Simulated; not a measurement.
# Cd3ZrLaBAl2Ni2, PBE: a self-consistent calculation at fixed positions

Program: an electronic-structure code (development build), plane waves with its own PAW datasets. The cell is a stack of two films. It was generated, and needn't be a real material.

## Input

Lengths are in Å, energies in eV and positions fractional. Keys for the starting density, mixing and convergence are left out.

```yaml
crystal:
  lattice:
    - [4.224616, 0.028878, -0.048783]
    - [-0.040379, -5.915164, 0.009308]
    - [-0.090044, -0.012286, 7.920989]
  atoms:
    - { symbol: Cd, position: [0.525781, 0.311657, 0.33163] }
    - { symbol: Cd, position: [0.523823, 0.81253, 0.329645] }
    - { symbol: Cd, position: [0.022596, 0.566407, 0.108529] }
    - { symbol: Zr, position: [0.027866, 0.068674, 0.109041] }
    - { symbol: La, position: [0.188568, 0.507186, 0.570158] }
    - { symbol: B, position: [0.189984, 0.004894, 0.562135] }
    - { symbol: Al, position: [0.695943, 0.263106, 0.807106] }
    - { symbol: Al, position: [0.695752, 0.755106, 0.808473] }
    - { symbol: Ni, position: [0.196345, 0.003142, 0.804154] }
    - { symbol: Ni, position: [0.694794, 0.009412, 0.563926] }
kpoints:
  mp_grid: { grid: [4, 3, 3], shift: [0.0, 0.5, 0.5] }
magnetization:
  spin_polarized: false
scf:
  occupations: { method: fermi_dirac }
  lower_state_search: "off"
hamiltonian:
  pseudopotentials: { kind: paw }
  xc: pbe
basis:
  ecutwfc: 420
```

## Result

- Free energy: -48106.8323 eV per cell, -4810.6832 eV per atom (its zero depends on the PAW datasets)
- Energy extrapolated to zero smearing: -48106.7186 eV per cell
- Valence electrons: 128
- k-points at the start of the run: 19
- Spin: not polarised

Electrons near each atom are the smooth valence density's integral over a sphere (radii in Å: Cd 1.40, Zr 1.40, La 1.40, B 1.15, Al 1.40, Ni 1.38). The spheres may overlap, only waves up to 11 Å⁻¹ are summed, and the values aren't ionic charges.

| Atom | Electrons |
|---|---|
| Cd 1 | 18.96 |
| Cd 2 | 18.98 |
| Cd 3 | 18.78 |
| Zr 4 | 9.94 |
| La 5 | 8.32 |
| B 6 | 2.70 |
| Al 7 | 2.08 |
| Al 8 | 2.06 |
| Ni 9 | 17.88 |
| Ni 10 | 18.00 |

Long-wave Fourier components of the smooth valence density, as its integral over the cell times exp(-iG·r), in electrons:

| h k l | d, Å | Re | Im |
|---|---|---|---|
| 0 0 1 | 7.919 | -14.7 | -18.8 |
| 0 1 0 | 5.915 | 20.0 | 2.10 |
| 0 1 1 | 4.745 | -8.16 | 26.8 |
| 0 1 -1 | 4.732 | -13.4 | -20.4 |
| 1 0 0 | 4.223 | -5.83 | -3.96 |
| 0 0 2 | 3.960 | -9.63 | -2.05 |
| 1 0 -1 | 3.763 | 24.9 | -31.3 |
| 1 0 1 | 3.692 | 46.1 | -0.40 |
| 1 -1 0 | 3.459 | -9.81 | 0.38 |
| 1 1 0 | 3.415 | -7.35 | 6.98 |
| 0 1 2 | 3.295 | -1.68 | 8.32 |
| 0 1 -2 | 3.286 | -7.53 | -8.12 |
| 1 -1 -1 | 3.194 | -2.73 | -27.0 |
| 1 1 -1 | 3.155 | -7.80 | -22.6 |

This state isn't known to be the ground state.
